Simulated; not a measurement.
# HO, PBE: a self-consistent calculation at fixed positions

Program: an electronic-structure code (development build), plane waves with its own PAW datasets. The system is an isolated atom, molecule or cluster in a periodic box.

## Input

Lengths are in Å, energies in eV and positions fractional. Keys for the starting density, mixing and convergence are left out.

```yaml
crystal:
  lattice:
    - [5.500013, 0.0, 0.0]
    - [0.0, 7.675081, 0.0]
    - [0.0, 0.0, 7.912982]
  atoms:
    - { symbol: H, position: [0.833969, 0.386494, 0.585787] }
    - { symbol: O, position: [0.828632, 0.488949, 0.617328] }
kpoints:
  mp_grid: { grid: [1, 1, 1], shift: [0.0, 0.0, 0.0] }
magnetization:
  spin_polarized: false
scf:
  occupations: { method: fermi_dirac }
  lower_state_search: "off"
hamiltonian:
  pseudopotentials: { kind: paw }
  xc: pbe
basis:
  ecutwfc: 420
```

## Result

- Free energy: -578.9351 eV per cell, -289.4675 eV per atom (its zero depends on the PAW datasets)
- Energy extrapolated to zero smearing: -578.8226 eV per cell
- Valence electrons: 7
- k-points at the start of the run: 1
- Spin: not polarised

Electrons near each atom are the smooth valence density's integral over a sphere (radii in Å: H 0.66, O 0.95). The spheres may overlap, only waves up to 11 Å⁻¹ are summed, and the values aren't ionic charges.

| Atom | Electrons |
|---|---|
| H 1 | 1.50 |
| O 2 | 5.63 |

Long-wave Fourier components of the smooth valence density, as its integral over the cell times exp(-iG·r), in electrons:

| h k l | d, Å | Re | Im |
|---|---|---|---|
| 0 0 1 | 7.913 | -4.97 | 4.35 |
| 0 1 0 | 7.675 | -6.45 | -0.80 |
| 0 1 1 | 5.509 | 5.03 | -3.43 |
| 0 1 -1 | 5.509 | 4.11 | 4.64 |
| 1 0 0 | 5.500 | 2.98 | 5.49 |
| 1 0 1 | 4.516 | -5.55 | -2.06 |
| 1 0 -1 | 4.516 | 1.30 | -5.77 |
| 1 1 0 | 4.471 | -2.11 | -5.42 |
| 1 -1 0 | 4.471 | -3.38 | -4.71 |
| 0 0 2 | 3.957 | 0.74 | -5.56 |
| 1 1 1 | 3.892 | 4.85 | 2.52 |
| 1 1 -1 | 3.892 | -1.91 | 5.23 |
| 1 -1 1 | 3.892 | 5.41 | 1.25 |
| 1 -1 -1 | 3.892 | -0.54 | 5.42 |

This state isn't known to be the ground state.
